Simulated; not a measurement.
# Cl6Cu4Cs2, a composed functional: a self-consistent calculation at fixed positions

Program: an electronic-structure code (development build), plane waves with its own PAW datasets. The cell is a crystal's, with a point defect. It was generated, and needn't be a real material.

## Input

Lengths are in Å, energies in eV and positions fractional. Keys for the starting density, mixing and convergence are left out.

```yaml
crystal:
  lattice:
    - [4.701671, 5.705897, 0.108224]
    - [4.82307, -5.802873, -0.089949]
    - [-0.010803, -0.093582, -5.609476]
  atoms:
    - { symbol: Cl, position: [0.606835, 0.827628, 0.757319] }
    - { symbol: Cl, position: [0.371342, 0.171578, 0.260355] }
    - { symbol: Cl, position: [0.829754, 0.610655, 0.266591] }
    - { symbol: Cu, position: [0.174005, 0.382703, 0.72568] }
    - { symbol: Cu, position: [0.85721, 0.836873, 0.992001] }
    - { symbol: Cl, position: [0.155706, 0.183571, 0.484409] }
    - { symbol: Cu, position: [0.158737, 0.156882, 0.002412] }
    - { symbol: Cu, position: [0.795676, 0.831875, 0.470335] }
    - { symbol: Cs, position: [0.687288, 0.304276, 0.742177] }
    - { symbol: Cs, position: [0.327424, 0.659824, 0.26633] }
    - { symbol: Cl, position: [0.116746, 0.878944, 0.76425] }
    - { symbol: Cl, position: [0.873354, 0.098856, 0.285937] }
kpoints:
  mp_grid: { grid: [3, 3, 3], shift: [0.5, 0.5, 0.5] }
magnetization:
  spin_polarized: false
scf:
  occupations: { method: fermi_dirac }
  lower_state_search: "off"
hamiltonian:
  pseudopotentials: { kind: paw }
  xc: { exchange: { rpw86: 0.79, b88: 0.21 }, correlation: vwn5 }
basis:
  ecutwfc: 420
```

## Result

- Free energy: -44961.5316 eV per cell, -3746.7943 eV per atom (its zero depends on the PAW datasets)
- Energy extrapolated to zero smearing: -44961.4728 eV per cell
- Valence electrons: 136
- k-points at the start of the run: 14
- Spin: not polarised

Electrons near each atom are the smooth valence density's integral over a sphere (radii in Å: Cl 1.28, Cu 1.40, Cs 1.40). The spheres may overlap, only waves up to 11 Å⁻¹ are summed, and the values aren't ionic charges.

| Atom | Electrons |
|---|---|
| Cl 1 | 6.38 |
| Cl 2 | 6.48 |
| Cl 3 | 6.40 |
| Cu 4 | 18.69 |
| Cu 5 | 18.65 |
| Cl 6 | 6.64 |
| Cu 7 | 18.65 |
| Cu 8 | 18.94 |
| Cs 9 | 6.66 |
| Cs 10 | 6.68 |
| Cl 11 | 6.30 |
| Cl 12 | 6.39 |

Long-wave Fourier components of the smooth valence density, as its integral over the cell times exp(-iG·r), in electrons:

| h k l | d, Å | Re | Im |
|---|---|---|---|
| 0 1 0 | 7.412 | 21.8 | 2.29 |
| 1 0 0 | 7.261 | 34.6 | 0.57 |
| 1 -1 0 | 5.751 | 59.4 | 15.1 |
| 0 0 1 | 5.607 | 6.99 | 8.52 |
| 1 1 0 | 4.762 | -36.5 | 13.0 |
| 0 1 1 | 4.512 | 19.1 | -15.5 |
| 1 0 -1 | 4.492 | -1.24 | -15.8 |
| 0 1 -1 | 4.432 | 0.40 | 2.23 |
| 1 0 1 | 4.386 | 22.2 | -6.63 |
| 1 -1 -1 | 4.085 | 23.5 | -8.12 |
| 1 -1 1 | 3.948 | -0.42 | -11.3 |
| 0 2 0 | 3.706 | -30.8 | 20.2 |
| 1 1 -1 | 3.637 | 5.30 | 0.00 |
| 2 0 0 | 3.631 | -40.3 | -3.07 |

This state isn't known to be the ground state.
